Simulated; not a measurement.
# O6ReGd3, r2SCAN: a self-consistent calculation at fixed positions

Program: an electronic-structure code (development build), plane waves with its own PAW datasets. The cell is a known structure type with other elements put in, then strained and with its atoms displaced. It was generated, and needn't be a real material.

## Input

Lengths are in Å, energies in eV and positions fractional. Keys for the starting density, mixing and convergence are left out.

```yaml
crystal:
  lattice:
    - [3.618409, 0.051948, -0.051327]
    - [-0.02364, 5.685477, -0.094918]
    - [-1.650177, -0.234467, 6.948097]
  atoms:
    - { symbol: O, position: [0.150709, 0.776484, 0.793734] }
    - { symbol: O, position: [0.868729, 0.200523, 0.192523] }
    - { symbol: Re, position: [0.993228, 0.999619, 0.983656] }
    - { symbol: Gd, position: [0.012345, 0.986615, 0.50157] }
    - { symbol: O, position: [0.164509, 0.303917, 0.89601] }
    - { symbol: O, position: [0.812538, 0.695687, 0.114547] }
    - { symbol: Gd, position: [0.387882, 0.471466, 0.251471] }
    - { symbol: Gd, position: [0.650763, 0.522598, 0.772098] }
    - { symbol: O, position: [0.45482, 0.738298, 0.47809] }
    - { symbol: O, position: [0.518891, 0.235371, 0.519131] }
kpoints:
  mp_grid: { grid: [5, 3, 3], shift: [0.0, 0.5, 0.5] }
magnetization:
  spin_polarized: false
scf:
  occupations: { method: gaussian, width: 0.1472 }
  lower_state_search: standard
hamiltonian:
  pseudopotentials: { kind: paw }
  xc: r2scan
basis:
  ecutwfc: 500
```

## Result

- Free energy: -42318.3044 eV per cell, -4231.8304 eV per atom (its zero depends on the PAW datasets)
- Energy extrapolated to zero smearing: -42318.2192 eV per cell
- Valence electrons: 105
- k-points at the start of the run: 23
- Spin: not polarised

Electrons near each atom are the smooth valence density's integral over a sphere (radii in Å: O 0.95, Re 1.40, Gd 1.40). The spheres may overlap, only waves up to 11 Å⁻¹ are summed, and the values aren't ionic charges.

| Atom | Electrons |
|---|---|
| O 1 | 5.75 |
| O 2 | 5.72 |
| Re 3 | 13.60 |
| Gd 4 | 15.89 |
| O 5 | 5.71 |
| O 6 | 5.65 |
| Gd 7 | 15.92 |
| Gd 8 | 15.91 |
| O 9 | 5.78 |
| O 10 | 5.73 |

Long-wave Fourier components of the smooth valence density, as its integral over the cell times exp(-iG·r), in electrons:

| h k l | d, Å | Re | Im |
|---|---|---|---|
| 0 0 1 | 6.920 | 0.26 | 1.08 |
| 0 1 0 | 5.680 | -3.26 | 0.94 |
| 0 1 -1 | 4.495 | -0.01 | -2.23 |
| 0 1 1 | 4.292 | -12.6 | -0.52 |
| 1 0 0 | 3.509 | 5.71 | 0.61 |
| 1 0 -1 | 3.494 | 16.4 | 0.57 |
| 0 0 2 | 3.460 | 1.42 | 4.39 |
| 0 1 -2 | 3.018 | 36.2 | 2.44 |
| 1 1 -1 | 3.006 | -21.2 | -1.29 |
| 1 -1 0 | 2.987 | 33.5 | -2.48 |
| 1 1 0 | 2.983 | 30.8 | -1.02 |
| 1 -1 -1 | 2.946 | -12.8 | 4.24 |
| 0 1 2 | 2.895 | 35.9 | -2.01 |
| 1 0 1 | 2.860 | 6.37 | 5.96 |

This state isn't known to be the ground state.
